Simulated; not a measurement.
# O6Ag2N2, PBE: a self-consistent calculation at fixed positions

Program: an electronic-structure code (development build), plane waves with its own PAW datasets. The cell is strained, with displaced atoms. It was generated, and needn't be a real material.

## Input

Lengths are in Å, energies in eV and positions fractional. Keys for the starting density, mixing and convergence are left out.

```yaml
crystal:
  lattice:
    - [2.708821, 1.530825, 2.96047]
    - [-2.666468, 4.611121, -0.048768]
    - [-2.570297, -1.542851, 5.800152]
  atoms:
    - { symbol: O, position: [0.571529, 0.825562, 0.366807] }
    - { symbol: O, position: [0.577609, 0.289822, 0.865839] }
    - { symbol: O, position: [0.587185, 0.663513, 0.869398] }
    - { symbol: O, position: [0.547922, 0.218162, 0.347257] }
    - { symbol: O, position: [0.145034, 0.018569, 0.588013] }
    - { symbol: O, position: [0.150231, 0.512142, 0.048992] }
    - { symbol: Ag, position: [0.993772, 0.970011, 0.014418] }
    - { symbol: Ag, position: [0.971592, 0.509712, 0.502685] }
    - { symbol: "N", position: [0.404735, 0.024488, 0.429476] }
    - { symbol: "N", position: [0.411127, 0.506727, 0.9112] }
kpoints:
  mp_grid: { grid: [5, 4, 3], shift: [0.5, 0.5, 0.0] }
magnetization:
  spin_polarized: false
scf:
  occupations: { method: fermi_dirac }
  lower_state_search: "off"
hamiltonian:
  pseudopotentials: { kind: paw }
  xc: pbe
basis:
  ecutwfc: 420
```

## Result

- Free energy: -19338.9351 eV per cell, -1933.8935 eV per atom (its zero depends on the PAW datasets)
- Energy extrapolated to zero smearing: -19338.9349 eV per cell
- Valence electrons: 84
- k-points at the start of the run: 30
- Spin: not polarised

Electrons near each atom are the smooth valence density's integral over a sphere (radii in Å: O 0.95, Ag 1.40, N 1.02). The spheres may overlap, only waves up to 11 Å⁻¹ are summed, and the values aren't ionic charges.

| Atom | Electrons |
|---|---|
| O 1 | 5.89 |
| O 2 | 5.79 |
| O 3 | 6.36 |
| O 4 | 5.96 |
| O 5 | 5.85 |
| O 6 | 6.02 |
| Ag 7 | 17.69 |
| Ag 8 | 17.67 |
| N 9 | 6.54 |
| N 10 | 7.22 |

Long-wave Fourier components of the smooth valence density, as its integral over the cell times exp(-iG·r), in electrons:

| h k l | d, Å | Re | Im |
|---|---|---|---|
| 0 0 1 | 6.268 | 0.89 | 0.00 |
| 0 1 0 | 5.326 | -0.88 | 2.19 |
| 1 0 0 | 4.123 | 11.5 | -0.01 |
| 0 1 -1 | 4.083 | 9.24 | 9.03 |
| 0 1 1 | 4.034 | 9.58 | -3.34 |
| 1 0 1 | 3.996 | 0.50 | -1.17 |
| 1 -1 0 | 3.275 | 1.40 | -7.14 |
| 1 1 0 | 3.245 | -0.55 | 2.26 |
| 1 -1 1 | 3.223 | 30.7 | 15.8 |
| 1 1 1 | 3.170 | 35.1 | 20.0 |
| 0 0 2 | 3.134 | 32.0 | 13.3 |
| 1 0 -1 | 3.073 | 0.19 | -1.27 |
| 1 0 2 | 2.919 | 18.1 | -30.4 |
| 0 1 -2 | 2.716 | -2.58 | 7.84 |

This state isn't known to be the ground state.
